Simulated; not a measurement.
# Pb2F2Tm2, a composed functional: a self-consistent calculation at fixed positions

Program: an electronic-structure code (development build), plane waves with its own PAW datasets. The cell is a known structure type with other elements put in, at an estimated volume. It was generated, and needn't be a real material.

## Input

Lengths are in Å, energies in eV and positions fractional. Keys for the starting density, mixing and convergence are left out.

```yaml
crystal:
  lattice:
    - [4.073056, 0.0, 0.0]
    - [0.0, 4.073056, 0.0]
    - [0.0, 0.0, 7.395812]
  atoms:
    - { symbol: Pb, position: [0.0, 0.5, 0.195] }
    - { symbol: Pb, position: [0.5, 0.0, 0.805] }
    - { symbol: F, position: [0.0, 0.0, 0.0] }
    - { symbol: F, position: [0.5, 0.5, 0.0] }
    - { symbol: Tm, position: [0.0, 0.5, 0.65], spin: 2.0 }
    - { symbol: Tm, position: [0.5, 0.0, 0.35], spin: -2.0 }
kpoints:
  mp_grid: { grid: [5, 5, 3], shift: [0, 0, 0] }
magnetization:
  spin_polarized: true
scf:
  occupations: { method: fermi_dirac }
hamiltonian:
  pseudopotentials: { kind: paw }
  xc:
    exchange: hjs_pbesol
    correlation: pbesol
    exx: { coeff: 0.226, omega: 0.231 }
basis:
  ecutwfc: 420
```

## Result

- Free energy: -50833.6481 eV per cell, -8472.2747 eV per atom (its zero depends on the PAW datasets)
- Energy extrapolated to zero smearing: -50833.5827 eV per cell
- Valence electrons: 88
- k-points at the start of the run: 12
- Spin: collinear
- Total spin moment of the cell: about 0.0 μB

Electrons near each atom are the smooth valence density's integral over a sphere (radii in Å: Pb 1.40, F 0.96, Tm 1.40). The spheres may overlap, only waves up to 11 Å⁻¹ are summed, and the values aren't ionic charges. The spin moments are the program's own, from other spheres that don't overlap.

| Atom | Electrons | Spin moment, μB |
|---|---|---|
| Pb 1 | 12.07 | -0.01 |
| Pb 2 | 12.07 | 0.01 |
| F 3 | 6.70 | 0.00 |
| F 4 | 6.70 | 0.00 |
| Tm 5 | 20.98 | 1.09 |
| Tm 6 | 20.98 | -1.09 |

Long-wave Fourier components of the smooth valence density, as its integral over the cell times exp(-iG·r), in electrons:

| h k l | d, Å | Re | Im |
|---|---|---|---|
| 0 0 1 | 7.396 | -3.23 | 0.00 |
| 0 0 2 | 3.698 | -12.9 | 0.00 |
| 0 1 1 | 3.568 | 0.00 | -11.4 |
| 0 1 -1 | 3.568 | 0.00 | 11.4 |
| 1 0 1 | 3.568 | 0.00 | 11.4 |
| 1 0 -1 | 3.568 | 0.00 | -11.4 |
| 1 1 0 | 2.880 | -34.3 | 0.00 |
| 1 -1 0 | 2.880 | -34.3 | 0.00 |
| 0 1 2 | 2.738 | 0.00 | 37.2 |
| 0 1 -2 | 2.738 | 0.00 | -37.2 |
| 1 0 2 | 2.738 | 0.00 | -37.2 |
| 1 0 -2 | 2.738 | 0.00 | 37.2 |
| 1 1 1 | 2.684 | 23.2 | 0.00 |
| 1 1 -1 | 2.684 | 23.2 | 0.00 |

This state isn't known to be the ground state. An open f shell has many self-consistent states, and a run often ends in a higher one.
